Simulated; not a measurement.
# LaS, r2SCAN: a self-consistent calculation at fixed positions

Program: an electronic-structure code (development build), plane waves with its own PAW datasets. The cell is a known structure type with other elements put in, then strained and with its atoms displaced. It was generated, and needn't be a real material.

## Input

Lengths are in Å, energies in eV and positions fractional. Keys for the starting density, mixing and convergence are left out.

```yaml
crystal:
  lattice:
    - [0.046834, 2.783884, 2.905285]
    - [2.84327, -0.12085, 3.07297]
    - [2.885942, 2.994241, -0.163522]
  atoms:
    - { symbol: La, position: [0.021547, 0.999943, 0.994154] }
    - { symbol: S, position: [0.562294, 0.450482, 0.492392] }
kpoints:
  mp_grid: { grid: [6, 5, 5], shift: [0.5, 0.0, 0.5] }
magnetization:
  spin_polarized: false
scf:
  occupations: { method: fermi_dirac }
  lower_state_search: "off"
hamiltonian:
  pseudopotentials: { kind: paw }
  xc: r2scan
basis:
  ecutwfc: 500
```

## Result

- Free energy: -7175.1117 eV per cell, -3587.5559 eV per atom (its zero depends on the PAW datasets)
- Energy extrapolated to zero smearing: -7175.0911 eV per cell
- Valence electrons: 17
- k-points at the start of the run: 75
- Spin: not polarised

Electrons near each atom are the smooth valence density's integral over a sphere (radii in Å: La 1.40, S 1.32). The spheres may overlap, only waves up to 11 Å⁻¹ are summed, and the values aren't ionic charges.

| Atom | Electrons |
|---|---|
| La 1 | 8.24 |
| S 2 | 5.48 |

Long-wave Fourier components of the smooth valence density, as its integral over the cell times exp(-iG·r), in electrons:

| h k l | d, Å | Re | Im |
|---|---|---|---|
| 0 0 1 | 3.558 | 1.71 | 0.03 |
| 0 1 0 | 3.486 | 1.82 | -1.04 |
| 1 1 1 | 3.319 | 1.53 | -0.36 |
| 1 0 0 | 3.245 | 1.69 | 0.56 |
| 1 1 0 | 3.057 | 6.89 | -0.78 |
| 1 0 1 | 2.935 | 6.25 | -1.25 |
| 0 1 1 | 2.840 | 5.82 | 0.99 |
| 0 1 -1 | 2.244 | 3.33 | 0.27 |
| 1 2 1 | 2.085 | 2.54 | 0.12 |
| 1 0 -1 | 2.077 | 2.43 | -0.69 |
| 1 1 2 | 2.074 | 2.51 | -0.07 |
| 1 -1 0 | 2.010 | 2.00 | -0.73 |
| 2 1 1 | 2.010 | 2.14 | -0.67 |
| 1 1 -1 | 1.885 | 0.57 | -0.11 |

This state isn't known to be the ground state.
